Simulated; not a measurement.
# Hg2S8Cu2, a composed functional: a self-consistent calculation at fixed positions

Program: an electronic-structure code (development build), plane waves with its own PAW datasets. The cell is a known structure type with other elements put in, at an estimated volume. It was generated, and needn't be a real material.

## Input

Lengths are in Å, energies in eV and positions fractional. Keys for the starting density, mixing and convergence are left out.

```yaml
crystal:
  lattice:
    - [5.5530376, -5.5530376, 6.28344592]
    - [11.10607519, 0.0, 0.0]
    - [5.5530376, 5.5530376, 2.09448197]
  atoms:
    - { symbol: Hg, position: [0.0, 0.0, 0.0] }
    - { symbol: Hg, position: [0.5, 0.5, 0.5] }
    - { symbol: S, position: [0.078, 0.936, 0.346] }
    - { symbol: S, position: [0.578, 0.436, 0.846] }
    - { symbol: S, position: [0.429, 0.853, 0.133] }
    - { symbol: S, position: [0.929, 0.353, 0.633] }
    - { symbol: S, position: [0.212, 0.774, 0.944] }
    - { symbol: S, position: [0.712, 0.274, 0.444] }
    - { symbol: S, position: [0.281, 0.437, 0.577] }
    - { symbol: S, position: [0.781, 0.937, 0.077] }
    - { symbol: Cu, position: [0.375, 0.125, 0.375] }
    - { symbol: Cu, position: [0.875, 0.625, 0.875] }
  symmetry: { detect: false, time_reversal: true }
kpoints:
  mp_grid: { grid: [3, 3, 3], shift: [0.0, 0.0, 0.0] }
magnetization:
  spin_polarized: true
scf:
  occupations: { method: fermi_dirac }
  lower_state_search: "off"
hamiltonian:
  pseudopotentials: { kind: paw }
  xc:
    exchange: { pbe: { weight: 1.0, kappa: 1.229, mu: 0.1418 } }
    correlation: { pbe: 1.0 }
basis:
  ecutwfc: 420
```

## Result

- Free energy: -47640.4700 eV per cell, -3970.0392 eV per atom (its zero depends on the PAW datasets)
- Energy extrapolated to zero smearing: -47640.2752 eV per cell
- Valence electrons: 126
- k-points at the start of the run: 14
- Spin: collinear
- Total spin moment of the cell: about 10.1 μB

Electrons near each atom are the smooth valence density's integral over a sphere (radii in Å: Hg 1.40, S 1.32, Cu 1.40). The spheres may overlap, only waves up to 11 Å⁻¹ are summed, and the values aren't ionic charges. The spin moments are the program's own, from other spheres that don't overlap.

| Atom | Electrons | Spin moment, μB |
|---|---|---|
| Hg 1 | 18.59 | 0.14 |
| Hg 2 | 18.59 | 0.14 |
| S 3 | 4.88 | 0.92 |
| S 4 | 4.88 | 0.92 |
| S 5 | 4.88 | 0.92 |
| S 6 | 4.88 | 0.92 |
| S 7 | 4.88 | 0.92 |
| S 8 | 4.88 | 0.92 |
| S 9 | 4.88 | 0.92 |
| S 10 | 4.88 | 0.92 |
| Cu 11 | 17.75 | -0.30 |
| Cu 12 | 17.75 | -0.30 |

Long-wave Fourier components of the smooth valence density, as its integral over the cell times exp(-iG·r), in electrons:

| h k l | d, Å | Re | Im |
|---|---|---|---|
| 0 1 1 | 7.853 | 17.9 | 0.00 |
| 1 1 0 | 7.853 | 17.9 | 0.00 |
| 1 0 -1 | 5.553 | 61.0 | 0.00 |
| 1 2 1 | 5.553 | 61.0 | 0.00 |
| 0 2 2 | 3.927 | 62.5 | 0.00 |
| 2 2 0 | 3.927 | 62.5 | 0.00 |
| 2 1 1 | 3.919 | 25.1 | -31.0 |
| 2 0 0 | 3.919 | 25.1 | 31.0 |
| 1 0 1 | 3.919 | 25.1 | 31.0 |
| 1 -1 0 | 3.919 | 25.1 | -31.0 |
| 1 -1 -2 | 3.512 | -19.8 | 0.00 |
| 2 1 -1 | 3.512 | -14.6 | 0.00 |
| 1 3 2 | 3.512 | -14.6 | 0.00 |
| 2 3 1 | 3.512 | -19.8 | 0.00 |

This state isn't known to be the ground state.
